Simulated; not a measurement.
# Pt, PBE: a self-consistent calculation at fixed positions

Program: an electronic-structure code (development build), plane waves with its own PAW datasets. The system is an isolated atom, molecule or cluster in a periodic box.

## Input

Lengths are in Å, energies in eV and positions fractional. Keys for the starting density, mixing and convergence are left out.

```yaml
crystal:
  lattice:
    - [7.032983, 0.0, 0.0]
    - [0.0, 7.594145, 0.0]
    - [0.0, 0.0, 5.511288]
  atoms:
    - { symbol: Pt, position: [0.984496, 0.48044, 0.789862] }
kpoints:
  mp_grid: { grid: [1, 1, 1], shift: [0.0, 0.0, 0.0] }
magnetization:
  spin_polarized: false
scf:
  occupations: { method: fermi_dirac }
  lower_state_search: "off"
hamiltonian:
  pseudopotentials: { kind: paw }
  xc: pbe
basis:
  ecutwfc: 420
```

## Result

- Free energy: -12517.5731 eV per cell, -12517.5731 eV per atom (its zero depends on the PAW datasets)
- Energy extrapolated to zero smearing: -12517.3578 eV per cell
- Valence electrons: 18
- k-points at the start of the run: 1
- Spin: not polarised

Electrons near each atom are the smooth valence density's integral over a sphere (radii in Å: Pt 1.40). The spheres may overlap, only waves up to 11 Å⁻¹ are summed, and the values aren't ionic charges.

| Atom | Electrons |
|---|---|
| Pt 1 | 16.45 |

Long-wave Fourier components of the smooth valence density, as its integral over the cell times exp(-iG·r), in electrons:

| h k l | d, Å | Re | Im |
|---|---|---|---|
| 0 1 0 | 7.594 | -16.4 | -2.02 |
| 1 0 0 | 7.033 | 16.2 | 1.58 |
| 0 0 1 | 5.511 | 3.77 | 14.7 |
| 1 1 0 | 5.160 | -14.6 | -3.27 |
| 1 -1 0 | 5.160 | -15.0 | 0.38 |
| 0 1 1 | 4.460 | -1.79 | -13.9 |
| 0 1 -1 | 4.460 | -5.13 | 13.1 |
| 1 0 1 | 4.338 | 2.12 | 13.7 |
| 1 0 -1 | 4.338 | 4.73 | -13.1 |
| 0 2 0 | 3.797 | 12.6 | 3.16 |
| 1 1 1 | 3.767 | -0.39 | -12.9 |
| 1 1 -1 | 3.767 | -5.84 | 11.5 |
| 1 -1 1 | 3.767 | -3.51 | -12.4 |
| 1 -1 -1 | 3.767 | -2.87 | 12.6 |

This state isn't known to be the ground state.
